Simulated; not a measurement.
# KCd4P3, PBE: a self-consistent calculation at fixed positions

Program: an electronic-structure code (development build), plane waves with its own PAW datasets. The cell is strained, with displaced atoms. It was generated, and needn't be a real material.

## Input

Lengths are in Å, energies in eV and positions fractional. Keys for the starting density, mixing and convergence are left out.

```yaml
crystal:
  lattice:
    - [4.266193, -0.019309, -0.007858]
    - [-2.149819, 3.62683, -0.001698]
    - [-2.159959, 1.197777, 11.410612]
  atoms:
    - { symbol: K, position: [0.508861, 0.519514, 0.504381] }
    - { symbol: Cd, position: [0.085294, 0.925942, 0.265385] }
    - { symbol: Cd, position: [0.915697, 0.077056, 0.722788] }
    - { symbol: Cd, position: [0.300795, 0.699184, 0.905794] }
    - { symbol: Cd, position: [0.670386, 0.306668, 0.089959] }
    - { symbol: P, position: [0.23522, 0.801324, 0.682414] }
    - { symbol: P, position: [0.754576, 0.224496, 0.314511] }
    - { symbol: P, position: [0.002232, 0.00335, 0.998709] }
kpoints:
  mp_grid: { grid: [5, 5, 2], shift: [0.5, 0.0, 0.5] }
magnetization:
  spin_polarized: false
scf:
  occupations: { method: fermi_dirac }
  lower_state_search: "off"
hamiltonian:
  pseudopotentials: { kind: paw }
  xc: pbe
basis:
  ecutwfc: 420
```

## Result

- Free energy: -36823.6631 eV per cell, -4602.9579 eV per atom (its zero depends on the PAW datasets)
- Energy extrapolated to zero smearing: -36823.6608 eV per cell
- Valence electrons: 104
- k-points at the start of the run: 25
- Spin: not polarised

Electrons near each atom are the smooth valence density's integral over a sphere (radii in Å: K 1.40, Cd 1.40, P 1.39). The spheres may overlap, only waves up to 11 Å⁻¹ are summed, and the values aren't ionic charges.

| Atom | Electrons |
|---|---|
| K 1 | 7.89 |
| Cd 2 | 18.91 |
| Cd 3 | 18.94 |
| Cd 4 | 18.82 |
| Cd 5 | 18.84 |
| P 6 | 4.70 |
| P 7 | 4.63 |
| P 8 | 4.59 |

Long-wave Fourier components of the smooth valence density, as its integral over the cell times exp(-iG·r), in electrons:

| h k l | d, Å | Re | Im |
|---|---|---|---|
| 0 0 1 | 11.409 | 19.6 | 0.46 |
| 0 0 2 | 5.704 | -13.9 | -2.58 |
| 0 0 3 | 3.803 | 8.87 | 1.87 |
| 1 -1 -1 | 3.669 | 13.2 | -1.90 |
| 1 0 0 | 3.637 | 11.0 | -0.88 |
| 1 -1 0 | 3.605 | -2.34 | -2.45 |
| 0 1 0 | 3.598 | 14.6 | 0.50 |
| 1 0 -1 | 3.583 | -9.67 | -2.72 |
| 0 1 1 | 3.537 | -10.3 | -0.16 |
| 1 -1 -2 | 3.390 | -0.01 | 3.27 |
| 1 0 1 | 3.359 | -1.12 | -0.41 |
| 0 1 -1 | 3.335 | 1.76 | -0.37 |
| 1 -1 1 | 3.245 | -53.7 | -4.37 |
| 1 0 -2 | 3.234 | -55.6 | 0.28 |

This state isn't known to be the ground state.
